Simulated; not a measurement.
# SBa, PBE with spin-orbit coupling: a self-consistent calculation at fixed positions

Program: an electronic-structure code (development build), plane waves with its own PAW datasets. The cell matches entry 8104341 of the Crystallography Open Database, at 0.983 times its volume per atom.

## Input

Lengths are in Å, energies in eV and positions fractional. Keys for the starting density, mixing and convergence are left out.

```yaml
crystal:
  lattice:
    - [0.0, 3.16923533, 3.16923533]
    - [3.16923533, 0.0, 3.16923533]
    - [3.16923533, 3.16923533, 0.0]
  atoms:
    - { symbol: S, position: [0.5, 0.5, 0.5] }
    - { symbol: Ba, position: [0.0, 0.0, 0.0] }
kpoints:
  mp_grid: { grid: [5, 5, 5], shift: [0.0, 0.0, 0.0] }
magnetization:
  noncollinear: true
  spin_orbit: true
scf:
  occupations: { method: fermi_dirac }
hamiltonian:
  pseudopotentials: { kind: paw_fr }
  xc: pbe
basis:
  ecutwfc: 420
```

## Result

- Free energy: -6860.6146 eV per cell, -3430.3073 eV per atom (its zero depends on the PAW datasets)
- Energy extrapolated to zero smearing: -6860.6146 eV per cell
- Valence electrons: 16
- k-points at the start of the run: 10
- Spin: spinor wavefunctions, with every site's spin moment under 0.01 μB

Electrons near each atom are the smooth valence density's integral over a sphere (radii in Å: S 1.32, Ba 1.40). The spheres may overlap, only waves up to 11 Å⁻¹ are summed, and the values aren't ionic charges.

| Atom | Electrons |
|---|---|
| S 1 | 5.34 |
| Ba 2 | 7.37 |

Long-wave Fourier components of the smooth valence density, as its integral over the cell times exp(-iG·r), in electrons:

| h k l | d, Å | Re | Im |
|---|---|---|---|
| 0 1 0 | 3.659 | 1.06 | 0.00 |
| 1 0 0 | 3.659 | 1.06 | 0.00 |
| 0 0 1 | 3.659 | 1.06 | 0.00 |
| 1 1 1 | 3.659 | 1.06 | 0.00 |
| 0 1 1 | 3.169 | 6.80 | 0.00 |
| 1 0 1 | 3.169 | 6.80 | 0.00 |
| 1 1 0 | 3.169 | 6.80 | 0.00 |
| 0 1 -1 | 2.241 | 2.84 | 0.00 |
| 1 0 -1 | 2.241 | 2.84 | 0.00 |
| 1 2 1 | 2.241 | 2.84 | 0.00 |
| 1 -1 0 | 2.241 | 2.84 | 0.00 |
| 2 1 1 | 2.241 | 2.84 | 0.00 |
| 1 1 2 | 2.241 | 2.84 | 0.00 |
| 0 2 1 | 1.911 | 0.19 | 0.00 |

This state isn't known to be the ground state.
